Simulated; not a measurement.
# Mg3La, r2SCAN: a self-consistent calculation at fixed positions

Program: an electronic-structure code (development build), plane waves with its own PAW datasets. The cell is disordered. It was generated, and needn't be a real material.

## Input

Lengths are in Å, energies in eV and positions fractional. Keys for the starting density, mixing and convergence are left out.

```yaml
crystal:
  lattice:
    - [4.281952, -0.669598, 0.086394]
    - [0.610401, 5.563802, 0.661542]
    - [0.492102, 0.322432, 4.477874]
  atoms:
    - { symbol: Mg, position: [0.992493, 0.959168, 0.584763] }
    - { symbol: La, position: [0.243334, 0.450519, 0.690019] }
    - { symbol: Mg, position: [0.664842, 0.247228, 0.189166] }
    - { symbol: Mg, position: [0.537286, 0.792558, 0.070969] }
kpoints:
  mp_grid: { grid: [4, 3, 4], shift: [0.0, 0.5, 0.0] }
magnetization:
  spin_polarized: false
scf:
  occupations: { method: cold, width: 0.0128 }
  lower_state_search: "off"
hamiltonian:
  pseudopotentials: { kind: paw }
  xc: r2scan
basis:
  ecutwfc: 500
```

## Result

- Free energy: -12042.4100 eV per cell, -3010.6025 eV per atom (its zero depends on the PAW datasets)
- Energy extrapolated to zero smearing: -12042.4100 eV per cell
- Valence electrons: 41
- k-points at the start of the run: 26
- Spin: not polarised

Electrons near each atom are the smooth valence density's integral over a sphere (radii in Å: Mg 1.40, La 1.40). The spheres may overlap, only waves up to 11 Å⁻¹ are summed, and the values aren't ionic charges.

| Atom | Electrons |
|---|---|
| Mg 1 | 8.95 |
| La 2 | 8.26 |
| Mg 3 | 8.99 |
| Mg 4 | 8.92 |

Long-wave Fourier components of the smooth valence density, as its integral over the cell times exp(-iG·r), in electrons:

| h k l | d, Å | Re | Im |
|---|---|---|---|
| 0 1 0 | 5.511 | 3.49 | -0.47 |
| 0 0 1 | 4.390 | 1.03 | -0.94 |
| 1 0 0 | 4.295 | -3.69 | 2.98 |
| 0 1 1 | 3.839 | -6.12 | 0.72 |
| 1 -1 0 | 3.506 | 1.94 | 7.04 |
| 1 0 1 | 3.287 | -3.71 | 15.7 |
| 1 1 0 | 3.281 | 8.19 | 3.82 |
| 0 1 -1 | 3.135 | 0.64 | 3.56 |
| 1 1 1 | 2.958 | -9.60 | -9.12 |
| 1 0 -1 | 2.891 | -22.8 | -5.10 |
| 1 -1 -1 | 2.775 | -5.92 | -4.88 |
| 0 2 0 | 2.756 | -3.93 | 8.48 |
| 1 -1 1 | 2.705 | -10.6 | 14.4 |
| 0 2 1 | 2.585 | -15.4 | 13.1 |

This state isn't known to be the ground state.
